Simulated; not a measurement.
# As4BrO6Rb, RPBE: a self-consistent calculation at fixed positions

Program: an electronic-structure code (development build), plane waves with its own PAW datasets. The cell is a known structure type with other elements put in, then strained and with its atoms displaced. It was generated, and needn't be a real material.

## Input

Lengths are in Å, energies in eV and positions fractional. Keys for the starting density, mixing and convergence are left out.

```yaml
crystal:
  lattice:
    - [2.758955, 4.624482, 0.092337]
    - [-2.766255, 4.628697, 0.079651]
    - [0.021634, 0.169333, 9.274014]
  atoms:
    - { symbol: As, position: [0.359661, 0.339457, 0.204229] }
    - { symbol: As, position: [0.685612, 0.667218, 0.20574] }
    - { symbol: As, position: [0.324768, 0.331656, 0.803542] }
    - { symbol: As, position: [0.662631, 0.662283, 0.780633] }
    - { symbol: Br, position: [0.975549, 0.006343, 0.989455] }
    - { symbol: O, position: [0.512158, 0.475882, 0.296606] }
    - { symbol: O, position: [0.482956, 0.031421, 0.316186] }
    - { symbol: O, position: [0.009659, 0.498733, 0.329509] }
    - { symbol: O, position: [0.989866, 0.519723, 0.67614] }
    - { symbol: O, position: [0.502059, 0.004851, 0.68899] }
    - { symbol: O, position: [0.508853, 0.503386, 0.683782] }
    - { symbol: Rb, position: [0.997712, 0.015025, 0.497286] }
kpoints:
  mp_grid: { grid: [4, 4, 2], shift: [0.5, 0.0, 0.0] }
magnetization:
  spin_polarized: false
scf:
  occupations: { method: fermi_dirac, width: 0.014 }
  lower_state_search: "off"
hamiltonian:
  pseudopotentials: { kind: paw }
  xc: rpbe
basis:
  ecutwfc: 420
```

## Result

- Free energy: -28926.3622 eV per cell, -2410.5302 eV per atom (its zero depends on the PAW datasets)
- Energy extrapolated to zero smearing: -28926.3622 eV per cell
- Valence electrons: 112
- k-points at the start of the run: 16
- Spin: not polarised

Electrons near each atom are the smooth valence density's integral over a sphere (radii in Å: As 1.40, Br 1.40, O 0.95, Rb 1.40). The spheres may overlap, only waves up to 11 Å⁻¹ are summed, and the values aren't ionic charges.

| Atom | Electrons |
|---|---|
| As 1 | 15.43 |
| As 2 | 14.24 |
| As 3 | 14.16 |
| As 4 | 15.23 |
| Br 5 | 6.04 |
| O 6 | 5.92 |
| O 7 | 5.69 |
| O 8 | 5.61 |
| O 9 | 5.68 |
| O 10 | 5.72 |
| O 11 | 5.76 |
| Rb 12 | 7.46 |

Long-wave Fourier components of the smooth valence density, as its integral over the cell times exp(-iG·r), in electrons:

| h k l | d, Å | Re | Im |
|---|---|---|---|
| 0 0 1 | 9.269 | -0.44 | 0.31 |
| 0 1 0 | 4.747 | -24.6 | -2.06 |
| 1 0 0 | 4.740 | -23.9 | 2.43 |
| 0 0 2 | 4.635 | -51.4 | -0.56 |
| 1 1 0 | 4.624 | -23.1 | 2.50 |
| 1 0 1 | 4.260 | -4.39 | 0.43 |
| 0 1 1 | 4.251 | -5.69 | -0.10 |
| 1 1 1 | 4.200 | 1.42 | 1.10 |
| 0 1 -1 | 4.200 | -1.19 | -1.25 |
| 1 0 -1 | 4.181 | -5.48 | -1.46 |
| 1 1 -1 | 4.078 | -5.88 | 3.35 |
| 1 0 2 | 3.352 | 38.1 | 0.27 |
| 0 1 2 | 3.341 | 36.0 | 0.87 |
| 1 1 2 | 3.336 | 28.5 | -1.10 |

This state isn't known to be the ground state.
